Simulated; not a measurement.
# SbRh, PBE: a self-consistent calculation at fixed positions

Program: an electronic-structure code (development build), plane waves with its own PAW datasets. The cell is a known structure type with other elements put in, at an estimated volume. It was generated, and needn't be a real material.

## Input

Lengths are in Å, energies in eV and positions fractional. Keys for the starting density, mixing and convergence are left out.

```yaml
crystal:
  lattice:
    - [0.0, 2.894095, 2.894095]
    - [2.894095, 0.0, 2.894095]
    - [2.894095, 2.894095, 0.0]
  atoms:
    - { symbol: Sb, position: [0.0, 0.0, 0.0] }
    - { symbol: Rh, position: [0.5, 0.5, 0.5] }
kpoints:
  mp_grid: { grid: [5, 5, 5], shift: [0.0, 0.0, 0.0] }
magnetization:
  spin_polarized: false
scf:
  occupations: { method: fermi_dirac, width: 0.0138 }
  lower_state_search: "off"
hamiltonian:
  pseudopotentials: { kind: paw }
  xc: pbe
basis:
  ecutwfc: 420
```

## Result

- Free energy: -12887.0177 eV per cell, -6443.5088 eV per atom (its zero depends on the PAW datasets)
- Energy extrapolated to zero smearing: -12887.0148 eV per cell
- Valence electrons: 32
- k-points at the start of the run: 10
- Spin: not polarised

Electrons near each atom are the smooth valence density's integral over a sphere (radii in Å: Sb 1.40, Rh 1.40). The spheres may overlap, only waves up to 11 Å⁻¹ are summed, and the values aren't ionic charges.

| Atom | Electrons |
|---|---|
| Sb 1 | 12.93 |
| Rh 2 | 16.01 |

Long-wave Fourier components of the smooth valence density, as its integral over the cell times exp(-iG·r), in electrons:

| h k l | d, Å | Re | Im |
|---|---|---|---|
| 0 0 1 | 3.342 | -2.07 | 0.00 |
| 0 1 0 | 3.342 | -2.07 | 0.00 |
| 1 0 0 | 3.342 | -2.07 | 0.00 |
| 1 1 1 | 3.342 | -2.07 | 0.00 |
| 0 1 1 | 2.894 | 18.9 | 0.00 |
| 1 0 1 | 2.894 | 18.9 | 0.00 |
| 1 1 0 | 2.894 | 18.9 | 0.00 |
| 0 1 -1 | 2.046 | 13.0 | 0.00 |
| 1 0 -1 | 2.046 | 13.0 | 0.00 |
| 1 1 2 | 2.046 | 13.0 | 0.00 |
| 1 2 1 | 2.046 | 13.0 | 0.00 |
| 1 -1 0 | 2.046 | 13.0 | 0.00 |
| 2 1 1 | 2.046 | 13.0 | 0.00 |
| 1 1 -1 | 1.745 | -0.36 | 0.00 |

This state isn't known to be the ground state.
